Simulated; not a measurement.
# S4Er2Li2, PBE: a self-consistent calculation at fixed positions

Program: an electronic-structure code (development build), plane waves with its own PAW datasets. The cell is a known structure type with other elements put in, at an estimated volume. It was generated, and needn't be a real material.

## Input

Lengths are in Å, energies in eV and positions fractional. Keys for the starting density, mixing and convergence are left out.

```yaml
crystal:
  lattice:
    - [1.91298624, 1.10446107, 6.46889524]
    - [-1.91298624, 3.31338524, 0.0]
    - [1.91298624, 5.52230941, -6.46889524]
  atoms:
    - { symbol: S, position: [0.016, 0.258, 0.242], spin: 0.0 }
    - { symbol: S, position: [0.516, 0.258, 0.742], spin: 0.0 }
    - { symbol: S, position: [0.484, 0.742, 0.258], spin: 0.0 }
    - { symbol: S, position: [0.984, 0.742, 0.758], spin: 0.0 }
    - { symbol: Er, position: [0.0, 0.0, 0.0], spin: 3.0 }
    - { symbol: Er, position: [0.5, 0.0, 0.5], spin: -3.0 }
    - { symbol: Li, position: [0.0, 0.5, 0.5], spin: 0.0 }
    - { symbol: Li, position: [0.5, 0.5, 0.0], spin: 0.0 }
kpoints:
  mp_grid: { grid: [4, 6, 3], shift: [0.5, 0.0, 0.5] }
magnetization:
  spin_polarized: true
scf:
  occupations: { method: fermi_dirac, width: 0.0612 }
hamiltonian:
  pseudopotentials: { kind: paw }
  xc: pbe
basis:
  ecutwfc: 420
```

## Result

- Free energy: -28205.7312 eV per cell, -3525.7164 eV per atom (its zero depends on the PAW datasets)
- Energy extrapolated to zero smearing: -28205.7259 eV per cell
- Valence electrons: 74
- k-points at the start of the run: 36 (the crystal's symmetry wasn't imposed)
- Spin: collinear
- Total spin moment of the cell: about 0.0 μB

Electrons near each atom are the smooth valence density's integral over a sphere (radii in Å: S 1.32, Er 1.40, Li 1.40). The spheres may overlap, only waves up to 11 Å⁻¹ are summed, and the values aren't ionic charges. The spin moments are the program's own, from other spheres that don't overlap.

| Atom | Electrons | Spin moment, μB |
|---|---|---|
| S 1 | 5.44 | 0.02 |
| S 2 | 5.44 | -0.02 |
| S 3 | 5.44 | -0.02 |
| S 4 | 5.44 | 0.02 |
| Er 5 | 20.00 | 2.80 |
| Er 6 | 20.00 | -2.80 |
| Li 7 | 2.40 | 0.00 |
| Li 8 | 2.40 | 0.00 |

Long-wave Fourier components of the smooth valence density, as its integral over the cell times exp(-iG·r), in electrons:

| h k l | d, Å | Re | Im |
|---|---|---|---|
| 1 0 -1 | 6.469 | 37.2 | 0.00 |
| 1 0 1 | 3.266 | 25.9 | 0.00 |
| 0 1 0 | 3.266 | 25.9 | 0.00 |
| 0 1 2 | 3.266 | 25.9 | 0.00 |
| 2 0 -2 | 3.234 | 22.4 | 0.00 |
| 0 0 2 | 3.136 | 21.8 | 0.00 |
| 1 -1 -1 | 3.136 | 21.8 | 0.00 |
| 1 1 1 | 3.136 | 21.8 | 0.00 |
| 1 1 -1 | 2.736 | 39.3 | 0.00 |
| 2 0 0 | 2.736 | 39.3 | 0.00 |
| 1 -1 -3 | 2.736 | 39.3 | 0.00 |
| 1 0 -3 | 2.520 | 20.1 | 0.00 |
| 2 -1 -2 | 2.520 | 20.1 | 0.00 |
| 2 1 0 | 2.520 | 20.1 | 0.00 |

This state isn't known to be the ground state. An open f shell has many self-consistent states, and a run often ends in a higher one.
